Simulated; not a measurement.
# Si2O6Ba4, a composed functional: a self-consistent calculation at fixed positions

Program: an electronic-structure code (development build), plane waves with its own PAW datasets. The cell is a known structure type with other elements put in, then strained and with its atoms displaced. It was generated, and needn't be a real material.

## Input

Lengths are in Å, energies in eV and positions fractional. Keys for the starting density, mixing and convergence are left out.

```yaml
crystal:
  lattice:
    - [-0.028523, 6.644122, -0.007067]
    - [5.741143, -3.34677, 0.002511]
    - [0.000943, 0.005646, -5.242786]
  atoms:
    - { symbol: Si, position: [0.168794, 0.003643, 0.436683] }
    - { symbol: Si, position: [0.838654, 0.001308, 0.936419] }
    - { symbol: O, position: [0.418557, 0.264422, 0.498016] }
    - { symbol: O, position: [0.581741, 0.73456, 0.006023] }
    - { symbol: O, position: [0.14872, 0.739808, 0.500516] }
    - { symbol: O, position: [0.845851, 0.259958, 0.998339] }
    - { symbol: Ba, position: [0.509714, 0.334601, 0.994049] }
    - { symbol: Ba, position: [0.493348, 0.669132, 0.501289] }
    - { symbol: Ba, position: [0.173458, 0.664254, 0.999065] }
    - { symbol: Ba, position: [0.832286, 0.329193, 0.502214] }
    - { symbol: O, position: [0.080547, 0.000794, 0.104899] }
    - { symbol: O, position: [0.926494, 0.001732, 0.607417] }
kpoints:
  mp_grid: { grid: [3, 3, 4], shift: [0.0, 0.0, 0.5] }
magnetization:
  spin_polarized: false
scf:
  occupations: { method: fermi_dirac, width: 0.0154 }
  lower_state_search: "off"
hamiltonian:
  pseudopotentials: { kind: paw }
  xc: { exchange: pbe, correlation: none }
basis:
  ecutwfc: 420
```

## Result

- Free energy: -28071.2991 eV per cell, -2339.2749 eV per atom (its zero depends on the PAW datasets)
- Energy extrapolated to zero smearing: -28071.2973 eV per cell
- Valence electrons: 84
- k-points at the start of the run: 18
- Spin: not polarised

Electrons near each atom are the smooth valence density's integral over a sphere (radii in Å: Si 1.40, O 0.95, Ba 1.40). The spheres may overlap, only waves up to 11 Å⁻¹ are summed, and the values aren't ionic charges.

| Atom | Electrons |
|---|---|
| Si 1 | 5.22 |
| Si 2 | 5.09 |
| O 3 | 5.79 |
| O 4 | 5.78 |
| O 5 | 5.79 |
| O 6 | 5.80 |
| Ba 7 | 7.60 |
| Ba 8 | 7.60 |
| Ba 9 | 7.61 |
| Ba 10 | 7.61 |
| O 11 | 5.78 |
| O 12 | 5.79 |

Long-wave Fourier components of the smooth valence density, as its integral over the cell times exp(-iG·r), in electrons:

| h k l | d, Å | Re | Im |
|---|---|---|---|
| 1 -1 0 | 5.769 | 1.45 | 0.24 |
| 0 1 0 | 5.727 | 0.47 | -0.24 |
| 1 0 0 | 5.726 | 1.71 | -0.15 |
| 0 0 1 | 5.243 | 0.04 | 0.33 |
| 1 -1 1 | 3.883 | -3.90 | 3.72 |
| 1 -1 -1 | 3.877 | 3.87 | 3.92 |
| 1 0 1 | 3.871 | -4.38 | 4.10 |
| 0 1 1 | 3.868 | 0.07 | -0.05 |
| 0 1 -1 | 3.866 | -0.59 | 0.11 |
| 1 0 -1 | 3.863 | 3.83 | 3.64 |
| 1 -2 0 | 3.323 | 21.2 | -0.36 |
| 2 -1 0 | 3.322 | -20.6 | -0.18 |
| 1 1 0 | 3.298 | 21.8 | -0.24 |
| 2 -2 0 | 2.884 | 7.57 | -0.47 |

This state isn't known to be the ground state.
